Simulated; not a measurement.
# Ba2CaOsO6, a composed functional: a self-consistent calculation at fixed positions

Program: an electronic-structure code (development build), plane waves with its own PAW datasets. The cell is strained, with displaced atoms. It was generated, and needn't be a real material.

## Input

Lengths are in Å, energies in eV and positions fractional. Keys for the starting density, mixing and convergence are left out.

```yaml
crystal:
  lattice:
    - [0.026083, 4.417644, 4.043793]
    - [4.236245, 0.009437, 4.060439]
    - [4.21527, 4.413315, 0.030412]
  atoms:
    - { symbol: Ba, position: [0.207502, 0.288502, 0.257029] }
    - { symbol: Ba, position: [0.738415, 0.784881, 0.724596] }
    - { symbol: Ca, position: [0.534627, 0.48944, 0.482599] }
    - { symbol: Os, position: [0.002445, 0.019066, 0.011204] }
    - { symbol: O, position: [0.768307, 0.20183, 0.263227] }
    - { symbol: O, position: [0.248898, 0.78383, 0.232234] }
    - { symbol: O, position: [0.255318, 0.751054, 0.766961] }
    - { symbol: O, position: [0.756231, 0.209954, 0.8334] }
    - { symbol: O, position: [0.20059, 0.262524, 0.762334] }
    - { symbol: O, position: [0.749876, 0.800313, 0.230559] }
kpoints:
  mp_grid: { grid: [4, 4, 4], shift: [0.0, 0.5, 0.0] }
magnetization:
  spin_polarized: false
scf:
  occupations: { method: fermi_dirac }
  lower_state_search: "off"
hamiltonian:
  pseudopotentials: { kind: paw }
  xc: { exchange: { pbe: 0.45, b88: 0.55 }, correlation: lyp }
basis:
  ecutwfc: 420
```

## Result

- Free energy: -28548.1166 eV per cell, -2854.8117 eV per atom (its zero depends on the PAW datasets)
- Energy extrapolated to zero smearing: -28547.9988 eV per cell
- Valence electrons: 82
- k-points at the start of the run: 32
- Spin: not polarised

Electrons near each atom are the smooth valence density's integral over a sphere (radii in Å: Ba 1.40, Ca 1.40, Os 1.40, O 0.95). The spheres may overlap, only waves up to 11 Å⁻¹ are summed, and the values aren't ionic charges.

| Atom | Electrons |
|---|---|
| Ba 1 | 7.36 |
| Ba 2 | 7.37 |
| Ca 3 | 8.84 |
| Os 4 | 15.89 |
| O 5 | 5.80 |
| O 6 | 5.64 |
| O 7 | 5.61 |
| O 8 | 5.72 |
| O 9 | 5.78 |
| O 10 | 5.74 |

Long-wave Fourier components of the smooth valence density, as its integral over the cell times exp(-iG·r), in electrons:

| h k l | d, Å | Re | Im |
|---|---|---|---|
| 1 1 1 | 4.890 | 9.04 | -2.39 |
| 0 1 0 | 4.876 | 9.92 | -1.70 |
| 1 0 0 | 4.848 | 8.34 | 1.82 |
| 0 0 1 | 4.841 | 7.95 | -2.45 |
| 1 0 1 | 4.411 | 18.9 | -2.09 |
| 0 1 1 | 4.213 | 17.7 | -3.39 |
| 1 1 0 | 4.037 | 18.1 | -0.70 |
| 1 1 2 | 3.048 | 13.7 | 2.78 |
| 1 -1 0 | 3.045 | 11.7 | 7.52 |
| 2 1 1 | 2.983 | 12.4 | -2.33 |
| 0 1 -1 | 2.973 | 13.4 | -0.22 |
| 1 2 1 | 2.931 | 11.9 | -5.02 |
| 1 0 -1 | 2.898 | 11.0 | -0.33 |
| 2 1 2 | 2.632 | 1.55 | 0.11 |

This state isn't known to be the ground state.
